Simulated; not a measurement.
# ZnAgF3, a composed functional: a self-consistent calculation at fixed positions

Program: an electronic-structure code (development build), plane waves with its own PAW datasets. The cell is strained, with displaced atoms. It was generated, and needn't be a real material.

## Input

Lengths are in Å, energies in eV and positions fractional. Keys for the starting density, mixing and convergence are left out.

```yaml
crystal:
  lattice:
    - [3.888667, 0.014582, 0.046816]
    - [0.014582, 3.895903, -0.017998]
    - [0.046816, -0.017998, 3.966752]
  atoms:
    - { symbol: Zn, position: [0.492805, 0.496464, 0.491403] }
    - { symbol: Ag, position: [0.997562, 0.01252, 0.003919] }
    - { symbol: F, position: [0.49322, 0.506983, 0.006658] }
    - { symbol: F, position: [0.021835, 0.518582, 0.50497] }
    - { symbol: F, position: [0.504659, 0.996219, 0.496599] }
kpoints:
  mp_grid: { grid: [3, 3, 3], shift: [0, 0, 0] }
magnetization:
  spin_polarized: false
scf:
  occupations: { method: fermi_dirac, width: 0.0193 }
hamiltonian:
  pseudopotentials: { kind: paw }
  xc:
    exchange: pbe
    correlation: pbe
    exx: { coeff: 0.154, omega: 0.306 }
basis:
  ecutwfc: 420
```

## Result

The hybrid ran on the mesh above. Its free energy and density were then corrected to a 5×5×5 mesh, by adding the change that a PBE run showed between the two meshes.

- Free energy: -13336.4003 eV per cell, -2667.2801 eV per atom (its zero depends on the PAW datasets)
- Valence electrons: 52
- k-points at the start of the run: 14
- Spin: not polarised

Electrons near each atom are the smooth valence density's integral over a sphere (radii in Å: Zn 1.40, Ag 1.40, F 0.96). The spheres may overlap, only waves up to 11 Å⁻¹ are summed, and the values aren't ionic charges.

| Atom | Electrons |
|---|---|
| Zn 1 | 12.20 |
| Ag 2 | 17.70 |
| F 3 | 6.76 |
| F 4 | 6.78 |
| F 5 | 6.76 |

Long-wave Fourier components of the smooth valence density, as its integral over the cell times exp(-iG·r), in electrons:

| h k l | d, Å | Re | Im |
|---|---|---|---|
| 0 0 1 | 3.966 | -0.80 | -1.07 |
| 0 1 0 | 3.896 | -0.83 | -0.24 |
| 1 0 0 | 3.888 | -0.87 | -1.12 |
| 1 0 1 | 2.810 | 14.9 | 1.54 |
| 0 1 -1 | 2.792 | 14.8 | -1.36 |
| 0 1 1 | 2.766 | 14.6 | -1.18 |
| 1 1 0 | 2.763 | 14.9 | 1.14 |
| 1 0 -1 | 2.744 | 14.7 | 0.25 |
| 1 -1 0 | 2.741 | 14.6 | 2.14 |
| 1 -1 1 | 2.280 | 16.5 | -0.04 |
| 1 1 1 | 2.278 | 16.3 | -3.16 |
| 1 1 -1 | 2.256 | 16.2 | -1.42 |
| 1 -1 -1 | 2.231 | 16.0 | 1.67 |
| 0 0 2 | 1.983 | 26.8 | -0.12 |

This state isn't known to be the ground state.
